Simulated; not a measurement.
# SmP, r2SCAN +U with spin-orbit coupling: a self-consistent calculation at fixed positions

Program: an electronic-structure code (development build), plane waves with its own PAW datasets. The cell is a known structure type with other elements put in, at an estimated volume, with no exact symmetry. It was generated, and needn't be a real material.

## Input

Lengths are in Å, energies in eV and positions fractional. Keys for the starting density, mixing and convergence are left out.

```yaml
crystal:
  lattice:
    - [0.0, 2.8236679, 2.8236679]
    - [2.8236679, 0.0, 2.8236679]
    - [2.8236679, 2.8236679, 0.0]
  atoms:
    - { symbol: Sm, position: [0.003797467, 0.012221824, 0.970813741] }
    - { symbol: P, position: [0.502092937, 0.511283751, 0.480401484] }
kpoints:
  mp_grid: { grid: [6, 6, 6], shift: [0.0, 0.0, 0.0] }
magnetization:
  noncollinear: true
  spin_orbit: true
scf:
  occupations: { method: fermi_dirac, width: 0.0447 }
hamiltonian:
  pseudopotentials: { kind: paw_fr }
  xc: r2scan
  hubbard:
    projectors: all-electron-ortho-atomic
    sites: [{ species: Sm, l: f, u: 5.63, j: 0.69 }]
basis:
  ecutwfc: 500
```

## Result

- Free energy: -8997.8807 eV per cell, -4498.9403 eV per atom (its zero depends on the PAW datasets)
- Energy extrapolated to zero smearing: -8997.8771 eV per cell
- Valence electrons: 21
- k-points at the start of the run: 112
- Spin: spinor wavefunctions, with every site's spin moment under 0.01 μB

Electrons near each atom are the smooth valence density's integral over a sphere (radii in Å: Sm 1.40, P 1.39). The spheres may overlap, only waves up to 11 Å⁻¹ are summed, and the values aren't ionic charges.

| Atom | Electrons |
|---|---|
| Sm 1 | 13.84 |
| P 2 | 4.65 |

Eigenvalues of the Hubbard occupation matrices (spin and orbital together):

- Sm 1 4f: 0.00 0.00 0.00 0.00 0.00 0.00 0.01 0.01 0.90 0.90 0.90 0.90 0.98 0.98

Long-wave Fourier components of the smooth valence density, as the integral over the cell of the density times exp(-iG·r), in electrons:

| h k l | d, Å | Re | Im |
|---|---|---|---|
| 0 0 1 | 3.260 | 7.09 | 1.45 |
| 0 1 0 | 3.260 | 7.21 | -0.57 |
| 1 0 0 | 3.260 | 7.23 | -0.20 |
| 1 1 1 | 3.260 | 7.20 | 0.69 |
| 0 1 1 | 2.824 | 9.77 | 0.95 |
| 1 0 1 | 2.824 | 9.70 | 1.48 |
| 1 1 0 | 2.824 | 9.77 | -0.96 |
| 0 1 -1 | 1.997 | 5.22 | -1.37 |
| 1 0 -1 | 1.997 | 5.29 | -1.09 |
| 1 1 2 | 1.997 | 5.22 | 1.39 |
| 1 2 1 | 1.997 | 5.40 | 0.02 |
| 1 -1 0 | 1.997 | 5.40 | 0.29 |
| 2 1 1 | 1.997 | 5.39 | 0.31 |
| 0 1 2 | 1.703 | 3.65 | 1.08 |

A later search on this cell and these settings reached a state 2284 meV per atom lower, so the state above isn't the ground state. An open f shell has many self-consistent states, and a run often ends in a higher one.
